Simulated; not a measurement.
# Na4Mg2Pb2, r2SCAN: a self-consistent calculation at fixed positions

Program: an electronic-structure code (development build), plane waves with its own PAW datasets. The cell is a known structure type with other elements put in, at an estimated volume, with no exact symmetry. It was generated, and needn't be a real material.

## Input

Lengths are in Å, energies in eV and positions fractional. Keys for the starting density, mixing and convergence are left out.

```yaml
crystal:
  lattice:
    - [5.25620043, 0.00174355, 0.03718933]
    - [-2.62658971, 4.45005616, -0.06358733]
    - [0.07402224, -0.10340672, 10.29086727]
  atoms:
    - { symbol: Na, position: [0.329847, 0.64351, 0.56373] }
    - { symbol: Na, position: [0.641386, 0.360066, 0.092566] }
    - { symbol: Na, position: [0.295298, 0.680138, 0.95445] }
    - { symbol: Na, position: [0.698254, 0.27482, 0.416874] }
    - { symbol: Mg, position: [0.917932, 0.97302, 0.265458] }
    - { symbol: Mg, position: [0.995045, 0.949604, 0.746322] }
    - { symbol: Pb, position: [0.296318, 0.674061, 0.276056] }
    - { symbol: Pb, position: [0.60049, 0.199988, 0.711647] }
kpoints:
  mp_grid: { grid: [4, 4, 2], shift: [0.5, 0.5, 0.5] }
magnetization:
  spin_polarized: false
scf:
  occupations: { method: gaussian, width: 0.0284 }
  lower_state_search: "off"
hamiltonian:
  pseudopotentials: { kind: paw }
  xc: r2scan
basis:
  ecutwfc: 500
```

## Result

- Free energy: -33649.8448 eV per cell, -4206.2306 eV per atom (its zero depends on the PAW datasets)
- Energy extrapolated to zero smearing: -33649.8442 eV per cell
- Valence electrons: 84
- k-points at the start of the run: 16
- Spin: not polarised

Electrons near each atom are the smooth valence density's integral over a sphere (radii in Å: Na 1.40, Mg 1.40, Pb 1.40). The spheres may overlap, only waves up to 11 Å⁻¹ are summed, and the values aren't ionic charges.

| Atom | Electrons |
|---|---|
| Na 1 | 8.31 |
| Na 2 | 8.21 |
| Na 3 | 8.20 |
| Na 4 | 8.33 |
| Mg 5 | 8.81 |
| Mg 6 | 8.78 |
| Pb 7 | 12.18 |
| Pb 8 | 12.15 |

Long-wave Fourier components of the smooth valence density, as the integral over the cell of the density times exp(-iG·r), in electrons:

| h k l | d, Å | Re | Im |
|---|---|---|---|
| 0 0 1 | 10.289 | -6.43 | -3.35 |
| 0 0 2 | 5.144 | -18.5 | -2.15 |
| 1 0 0 | 4.527 | -9.17 | -0.44 |
| 1 -1 0 | 4.524 | -17.4 | 2.71 |
| 0 1 0 | 4.450 | 0.35 | 2.78 |
| 1 -1 1 | 4.176 | 11.8 | -3.83 |
| 1 0 1 | 4.147 | 0.66 | -4.50 |
| 1 0 -1 | 4.141 | 1.22 | -0.19 |
| 0 1 -1 | 4.115 | -8.40 | -4.43 |
| 1 -1 -1 | 4.107 | -3.67 | -5.40 |
| 0 1 1 | 4.055 | 2.96 | 10.9 |
| 1 -1 2 | 3.436 | -18.2 | -0.33 |
| 0 0 3 | 3.429 | 13.1 | -1.20 |
| 1 0 2 | 3.402 | -9.51 | 1.75 |

This state isn't known to be the ground state.
